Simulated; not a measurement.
# Li2Hg2, r2SCAN: a self-consistent calculation at fixed positions

Program: an electronic-structure code (development build), plane waves with its own PAW datasets. The cell is a known structure type with other elements put in, at an estimated volume, with no exact symmetry. It was generated, and needn't be a real material.

## Input

Lengths are in Å, energies in eV and positions fractional. Keys for the starting density, mixing and convergence are left out.

```yaml
crystal:
  lattice:
    - [3.19078944, -0.08135451, -3.29264563]
    - [0.03301094, 3.29942833, 0.11436545]
    - [3.20746345, 0.14737639, 3.30932065]
  atoms:
    - { symbol: Li, position: [0.014691, 0.03982, 0.012452] }
    - { symbol: Li, position: [0.521159, 0.982218, 0.525094] }
    - { symbol: Hg, position: [0.004771, 0.507232, 0.474823] }
    - { symbol: Hg, position: [0.487619, 0.422962, 0.963548] }
kpoints:
  mp_grid: { grid: [4, 6, 4], shift: [0.0, 0.0, 0.5] }
magnetization:
  spin_polarized: false
scf:
  occupations: { method: fermi_dirac, width: 0.0271 }
hamiltonian:
  pseudopotentials: { kind: paw }
  xc: r2scan
basis:
  ecutwfc: 500
```

## Result

- Free energy: -28067.1373 eV per cell, -7016.7843 eV per atom (its zero depends on the PAW datasets)
- Energy extrapolated to zero smearing: -28067.1356 eV per cell
- Valence electrons: 46
- k-points at the start of the run: 48
- Spin: not polarised

Electrons near each atom are the smooth valence density's integral over a sphere (radii in Å: Li 1.40, Hg 1.40). The spheres may overlap, only waves up to 11 Å⁻¹ are summed, and the values aren't ionic charges.

| Atom | Electrons |
|---|---|
| Li 1 | 2.89 |
| Li 2 | 2.85 |
| Hg 3 | 18.65 |
| Hg 4 | 18.67 |

Long-wave Fourier components of the smooth valence density, as the integral over the cell of the density times exp(-iG·r), in electrons:

| h k l | d, Å | Re | Im |
|---|---|---|---|
| 0 0 1 | 4.600 | -0.20 | 1.30 |
| 1 0 0 | 4.581 | 0.06 | -1.65 |
| 1 0 -1 | 3.295 | -22.6 | 4.59 |
| 0 1 0 | 3.293 | -21.5 | -5.95 |
| 1 0 1 | 3.199 | -21.9 | -6.60 |
| 0 1 1 | 2.761 | 2.68 | -6.79 |
| 1 -1 0 | 2.718 | -0.90 | -4.01 |
| 1 1 0 | 2.632 | -1.79 | 6.20 |
| 0 1 -1 | 2.601 | 0.16 | -5.73 |
| 1 -1 -1 | 2.414 | 21.2 | -7.14 |
| 1 1 1 | 2.318 | 19.2 | 6.64 |
| 0 0 2 | 2.300 | 20.5 | 6.39 |
| 2 0 0 | 2.290 | 21.7 | 0.19 |
| 1 -1 1 | 2.272 | 21.3 | -0.52 |

This state isn't known to be the ground state.
